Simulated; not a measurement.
# ZnO4C4H4, a composed functional: a self-consistent calculation at fixed positions

Program: an electronic-structure code (development build), plane waves with its own PAW datasets. The cell is strained, with displaced atoms. It was generated, and needn't be a real material.

## Input

Lengths are in Å, energies in eV and positions fractional. Keys for the starting density, mixing and convergence are left out.

```yaml
crystal:
  lattice:
    - [3.743182, 3.008148, 0.076352]
    - [3.802088, -3.082811, 0.150781]
    - [1.797182, 0.054206, -6.002701]
  atoms:
    - { symbol: Zn, position: [0.003455, 0.999318, 0.003932] }
    - { symbol: O, position: [0.805069, 0.205456, 0.756911] }
    - { symbol: O, position: [0.776543, 0.205336, 0.246669] }
    - { symbol: C, position: [0.401085, 0.404614, 0.587868] }
    - { symbol: C, position: [0.600805, 0.603597, 0.411456] }
    - { symbol: H, position: [0.229248, 0.526975, 0.684317] }
    - { symbol: H, position: [0.468175, 0.762704, 0.323942] }
    - { symbol: H, position: [0.306269, 0.296221, 0.499502] }
    - { symbol: H, position: [0.70595, 0.693349, 0.49912] }
    - { symbol: C, position: [0.53315, 0.187201, 0.763836] }
    - { symbol: C, position: [0.808753, 0.436558, 0.248882] }
    - { symbol: O, position: [0.394661, 0.011611, 0.899204] }
    - { symbol: O, position: [0.984324, 0.578687, 0.10571] }
kpoints:
  mp_grid: { grid: [4, 4, 3], shift: [0.0, 0.0, 0.0] }
magnetization:
  spin_polarized: false
scf:
  occupations: { method: fermi_dirac, width: 0.1229 }
  lower_state_search: "off"
hamiltonian:
  pseudopotentials: { kind: paw }
  xc: { exchange: r2scan, correlation: pbesol }
basis:
  ecutwfc: 500
```

## Result

- Free energy: -6684.2420 eV per cell, -514.1725 eV per atom (its zero depends on the PAW datasets)
- Energy extrapolated to zero smearing: -6684.2420 eV per cell
- Valence electrons: 56
- k-points at the start of the run: 26
- Spin: not polarised

Electrons near each atom are the smooth valence density's integral over a sphere (radii in Å: Zn 1.40, O 0.95, C 1.06, H 0.66). The spheres may overlap, only waves up to 11 Å⁻¹ are summed, and the values aren't ionic charges.

| Atom | Electrons |
|---|---|
| Zn 1 | 11.71 |
| O 2 | 5.92 |
| O 3 | 6.16 |
| C 4 | 4.66 |
| C 5 | 4.74 |
| H 6 | 0.92 |
| H 7 | 0.94 |
| H 8 | 0.92 |
| H 9 | 0.97 |
| C 10 | 5.28 |
| C 11 | 5.85 |
| O 12 | 6.01 |
| O 13 | 5.96 |

Long-wave Fourier components of the smooth valence density, as its integral over the cell times exp(-iG·r), in electrons:

| h k l | d, Å | Re | Im |
|---|---|---|---|
| 0 0 1 | 6.053 | 11.8 | -0.40 |
| 0 1 0 | 4.733 | 5.44 | -11.0 |
| 1 0 0 | 4.617 | 5.61 | 9.80 |
| 1 0 1 | 4.041 | 21.9 | -9.34 |
| 0 1 1 | 4.032 | 20.8 | 8.96 |
| 1 1 0 | 3.646 | 10.6 | -0.84 |
| 1 1 1 | 3.555 | -2.99 | -0.89 |
| 0 1 -1 | 3.485 | 8.95 | -6.95 |
| 1 0 -1 | 3.386 | 7.75 | 5.32 |
| 1 -1 0 | 3.044 | -3.19 | -3.04 |
| 0 0 2 | 3.026 | 0.46 | 0.08 |
| 1 1 -1 | 2.818 | 5.86 | -0.35 |
| 1 0 2 | 2.772 | 5.25 | -19.2 |
| 1 -1 1 | 2.746 | -2.63 | -4.01 |

This state isn't known to be the ground state.
